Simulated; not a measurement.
# Tm2Ni2Sb2, BLYP: a self-consistent calculation at fixed positions

Program: an electronic-structure code (development build), plane waves with its own PAW datasets. The cell is strained, with displaced atoms. It was generated, and needn't be a real material.

## Input

Lengths are in Å, energies in eV and positions fractional. Keys for the starting density, mixing and convergence are left out.

```yaml
crystal:
  lattice:
    - [-3.167508, 0.058069, 3.147393]
    - [3.239155, 0.038989, 3.21904]
    - [-0.01908, 6.415343, 0.097058]
  atoms:
    - { symbol: Tm, position: [0.015096, 0.036479, 0.477125] }
    - { symbol: Tm, position: [0.516551, 0.487465, 0.052794] }
    - { symbol: Ni, position: [0.969905, 0.521569, 0.291571] }
    - { symbol: Ni, position: [0.526127, 0.931061, 0.712129] }
    - { symbol: Sb, position: [0.995027, 0.009298, 0.001478] }
    - { symbol: Sb, position: [0.530448, 0.477566, 0.502812] }
kpoints:
  mp_grid: { grid: [4, 4, 3], shift: [0.5, 0.0, 0.0] }
magnetization:
  spin_polarized: false
scf:
  occupations: { method: fermi_dirac }
  lower_state_search: "off"
hamiltonian:
  pseudopotentials: { kind: paw }
  xc: blyp
basis:
  ecutwfc: 420
```

## Result

- Free energy: -50570.6683 eV per cell, -8428.4447 eV per atom (its zero depends on the PAW datasets)
- Energy extrapolated to zero smearing: -50570.2421 eV per cell
- Valence electrons: 112
- k-points at the start of the run: 24
- Spin: not polarised

Electrons near each atom are the smooth valence density's integral over a sphere (radii in Å: Tm 1.40, Ni 1.38, Sb 1.40). The spheres may overlap, only waves up to 11 Å⁻¹ are summed, and the values aren't ionic charges.

| Atom | Electrons |
|---|---|
| Tm 1 | 21.10 |
| Tm 2 | 20.98 |
| Ni 3 | 17.95 |
| Ni 4 | 17.63 |
| Sb 5 | 13.22 |
| Sb 6 | 13.40 |

Long-wave Fourier components of the smooth valence density, as its integral over the cell times exp(-iG·r), in electrons:

| h k l | d, Å | Re | Im |
|---|---|---|---|
| 0 0 1 | 6.413 | -9.25 | -9.52 |
| 0 1 0 | 4.566 | -1.66 | 0.67 |
| 1 0 0 | 4.464 | 0.23 | 8.30 |
| 0 1 1 | 3.750 | -17.3 | 32.1 |
| 1 0 1 | 3.709 | -12.8 | -25.2 |
| 0 1 -1 | 3.690 | -6.94 | -28.9 |
| 1 0 -1 | 3.620 | -14.1 | 25.8 |
| 0 0 2 | 3.207 | 22.7 | -5.39 |
| 1 -1 0 | 3.203 | 25.6 | 0.43 |
| 1 1 0 | 3.182 | 22.8 | -10.8 |
| 1 1 1 | 2.885 | 8.55 | -1.01 |
| 1 -1 1 | 2.873 | -6.46 | -7.36 |
| 1 -1 -1 | 2.858 | 17.5 | 3.77 |
| 1 1 -1 | 2.816 | 4.69 | 12.2 |

This state isn't known to be the ground state.
